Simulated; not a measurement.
# Sc4, a composed functional: a self-consistent calculation at fixed positions

Program: an electronic-structure code (development build), plane waves with its own PAW datasets. The cell is strained, with displaced atoms. It was generated, and needn't be a real material.

## Input

Lengths are in Å, energies in eV and positions fractional. Keys for the starting density, mixing and convergence are left out.

```yaml
crystal:
  lattice:
    - [5.159708, 2.908051, -0.103697]
    - [-1.66182, 2.807448, -0.037108]
    - [1.695935, 2.758925, 5.422196]
  atoms:
    - { symbol: Sc, position: [0.073613, 0.380722, 0.230418] }
    - { symbol: Sc, position: [0.605261, 0.813835, 0.260932] }
    - { symbol: Sc, position: [0.450639, 0.23599, 0.793089] }
    - { symbol: Sc, position: [0.916507, 0.654266, 0.730488] }
kpoints:
  mp_grid: { grid: [2, 4, 2], shift: [0, 0, 0] }
magnetization:
  spin_polarized: false
scf:
  occupations: { method: fermi_dirac, width: 0.0125 }
hamiltonian:
  pseudopotentials: { kind: paw }
  xc:
    exchange: pbe
    correlation: pbe
    exx: { coeff: 0.393, omega: 0.132 }
basis:
  ecutwfc: 420
```

## Result

The hybrid ran on the mesh above. Its free energy and density were then corrected to a 4×6×4 mesh, by adding the change that a PBE run showed between the two meshes.

- Free energy: -8543.2763 eV per cell, -2135.8191 eV per atom (its zero depends on the PAW datasets)
- Valence electrons: 44
- k-points at the start of the run: 12
- Spin: not polarised

Electrons near each atom are the smooth valence density's integral over a sphere (radii in Å: Sc 1.40). The spheres may overlap, only waves up to 11 Å⁻¹ are summed, and the values aren't ionic charges.

| Atom | Electrons |
|---|---|
| Sc 1 | 9.36 |
| Sc 2 | 9.25 |
| Sc 3 | 9.36 |
| Sc 4 | 9.30 |

Long-wave Fourier components of the smooth valence density, as its integral over the cell times exp(-iG·r), in electrons:

| h k l | d, Å | Re | Im |
|---|---|---|---|
| 0 0 1 | 5.489 | 1.83 | -0.29 |
| 1 0 0 | 5.288 | 0.18 | 3.25 |
| 1 0 1 | 5.135 | -2.09 | -3.53 |
| 1 0 -1 | 3.163 | -1.00 | -0.55 |
| 0 1 0 | 3.146 | -5.10 | 0.43 |
| 0 1 1 | 3.107 | 2.27 | -4.07 |
| 1 0 2 | 3.065 | -0.13 | -8.85 |
| 2 0 1 | 2.959 | -17.9 | 2.73 |
| 1 -1 0 | 2.883 | 0.07 | -0.50 |
| 1 1 1 | 2.830 | -12.4 | 4.34 |
| 0 0 2 | 2.744 | -21.5 | 0.94 |
| 2 0 0 | 2.644 | 11.8 | -1.77 |
| 2 0 2 | 2.567 | -11.5 | 3.10 |
| 1 -1 1 | 2.555 | 20.2 | 0.76 |

This state isn't known to be the ground state.
